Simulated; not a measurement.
# Y2Tl2K2S8, BLYP: a self-consistent calculation at fixed positions

Program: an electronic-structure code (development build), plane waves with its own PAW datasets. The cell is a known structure type with other elements put in, at an estimated volume. It was generated, and needn't be a real material.

## Input

Lengths are in Å, energies in eV and positions fractional. Keys for the starting density, mixing and convergence are left out.

```yaml
crystal:
  lattice:
    - [6.516245, 0.0, 0.0]
    - [0.0, 6.732169, 0.0]
    - [-2.707932, 0.0, 8.299636]
  atoms:
    - { symbol: "Y", position: [0.23042, 0.48217, 0.55148] }
    - { symbol: "Y", position: [0.76958, 0.98217, 0.44852] }
    - { symbol: Tl, position: [0.77893, 0.51702, 0.67611] }
    - { symbol: Tl, position: [0.22107, 0.01702, 0.32389] }
    - { symbol: K, position: [0.26569, 0.5009, 0.06317] }
    - { symbol: K, position: [0.73431, 0.0009, 0.93683] }
    - { symbol: S, position: [0.5771, 0.5186, 0.83662] }
    - { symbol: S, position: [0.4229, 0.0186, 0.16338] }
    - { symbol: S, position: [0.0282, 0.75584, 0.7201] }
    - { symbol: S, position: [0.9718, 0.25584, 0.2799] }
    - { symbol: S, position: [0.9861, 0.24658, 0.70269] }
    - { symbol: S, position: [0.0139, 0.74658, 0.29731] }
    - { symbol: S, position: [0.56673, 0.5804, 0.42636] }
    - { symbol: S, position: [0.43327, 0.0804, 0.57364] }
kpoints:
  mp_grid: { grid: [3, 3, 2], shift: [0.5, 0.0, 0.0] }
magnetization:
  spin_polarized: false
scf:
  occupations: { method: methfessel_paxton, width: 0.1205 }
  lower_state_search: "off"
hamiltonian:
  pseudopotentials: { kind: paw }
  xc: blyp
basis:
  ecutwfc: 420
```

## Result

- Free energy: -41013.8073 eV per cell, -2929.5577 eV per atom (its zero depends on the PAW datasets)
- Energy extrapolated to zero smearing: -41013.8043 eV per cell
- Valence electrons: 114
- k-points at the start of the run: 8
- Spin: not polarised

Electrons near each atom are the smooth valence density's integral over a sphere (radii in Å: Y 1.40, Tl 1.40, K 1.40, S 1.32). The spheres may overlap, only waves up to 11 Å⁻¹ are summed, and the values aren't ionic charges.

| Atom | Electrons |
|---|---|
| Y 1 | 8.76 |
| Y 2 | 8.76 |
| Tl 3 | 12.12 |
| Tl 4 | 12.12 |
| K 5 | 7.81 |
| K 6 | 7.81 |
| S 7 | 5.49 |
| S 8 | 5.49 |
| S 9 | 5.48 |
| S 10 | 5.48 |
| S 11 | 5.48 |
| S 12 | 5.48 |
| S 13 | 5.51 |
| S 14 | 5.51 |

Long-wave Fourier components of the smooth valence density, as its integral over the cell times exp(-iG·r), in electrons:

| h k l | d, Å | Re | Im |
|---|---|---|---|
| 0 0 1 | 8.300 | -23.1 | 0.00 |
| 1 0 0 | 6.195 | 6.25 | 0.00 |
| 1 0 -1 | 5.923 | 14.0 | 0.00 |
| 0 1 1 | 5.228 | -0.48 | -21.5 |
| 0 1 -1 | 5.228 | 0.48 | 21.5 |
| 1 1 0 | 4.559 | -3.48 | 2.27 |
| 1 -1 0 | 4.559 | 3.48 | 2.27 |
| 1 1 -1 | 4.447 | 4.57 | 7.38 |
| 1 -1 -1 | 4.447 | -4.57 | 7.38 |
| 1 0 1 | 4.359 | -23.0 | 0.00 |
| 0 0 2 | 4.150 | -3.72 | 0.00 |
| 1 0 -2 | 4.083 | -7.13 | 0.00 |
| 1 1 1 | 3.659 | 1.72 | 6.25 |
| 1 -1 1 | 3.659 | -1.72 | 6.25 |

This state isn't known to be the ground state.
